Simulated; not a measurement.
# KF3Co, PBE: a self-consistent calculation at fixed positions

Program: an electronic-structure code (development build), plane waves with its own PAW datasets. The cell is strained, with displaced atoms. It was generated, and needn't be a real material.

## Input

Lengths are in Å, energies in eV and positions fractional. Keys for the starting density, mixing and convergence are left out.

```yaml
crystal:
  lattice:
    - [4.363407, 0.110354, -0.095201]
    - [0.110354, 4.032046, 0.022771]
    - [-0.095201, 0.022771, 4.09668]
  atoms:
    - { symbol: K, position: [0.988133, 0.022035, 0.027166] }
    - { symbol: F, position: [0.989615, 0.513138, 0.486029] }
    - { symbol: F, position: [0.525866, 0.989428, 0.483926] }
    - { symbol: F, position: [0.503958, 0.496992, 0.007871] }
    - { symbol: Co, position: [0.49688, 0.496008, 0.519154] }
kpoints:
  mp_grid: { grid: [4, 5, 5], shift: [0.0, 0.0, 0.0] }
magnetization:
  spin_polarized: false
scf:
  occupations: { method: fermi_dirac, width: 0.1134 }
  lower_state_search: "off"
hamiltonian:
  pseudopotentials: { kind: paw }
  xc: pbe
basis:
  ecutwfc: 420
```

## Result

- Free energy: -9090.5242 eV per cell, -1818.1048 eV per atom (its zero depends on the PAW datasets)
- Energy extrapolated to zero smearing: -9090.4348 eV per cell
- Valence electrons: 47
- k-points at the start of the run: 51
- Spin: not polarised

Electrons near each atom are the smooth valence density's integral over a sphere (radii in Å: K 1.40, F 0.96, Co 1.39). The spheres may overlap, only waves up to 11 Å⁻¹ are summed, and the values aren't ionic charges.

| Atom | Electrons |
|---|---|
| K 1 | 7.83 |
| F 2 | 6.66 |
| F 3 | 6.69 |
| F 4 | 6.69 |
| Co 5 | 16.39 |

Long-wave Fourier components of the smooth valence density, as its integral over the cell times exp(-iG·r), in electrons:

| h k l | d, Å | Re | Im |
|---|---|---|---|
| 1 0 0 | 4.355 | -14.0 | 1.80 |
| 0 0 1 | 4.093 | -13.9 | -0.87 |
| 0 1 0 | 4.028 | -13.9 | -0.41 |
| 1 0 -1 | 3.053 | 11.7 | 1.56 |
| 1 1 0 | 3.038 | 12.1 | 0.84 |
| 1 0 1 | 2.917 | 11.8 | -2.47 |
| 0 1 1 | 2.890 | 11.5 | -3.37 |
| 1 -1 0 | 2.882 | 11.8 | 1.16 |
| 0 1 -1 | 2.853 | 11.5 | 0.84 |
| 1 1 -1 | 2.466 | 7.38 | -2.67 |
| 1 1 1 | 2.414 | 7.07 | 0.01 |
| 1 -1 -1 | 2.401 | 6.64 | -1.02 |
| 1 -1 1 | 2.314 | 6.64 | 1.57 |
| 2 0 0 | 2.178 | 26.4 | -0.12 |

This state isn't known to be the ground state.
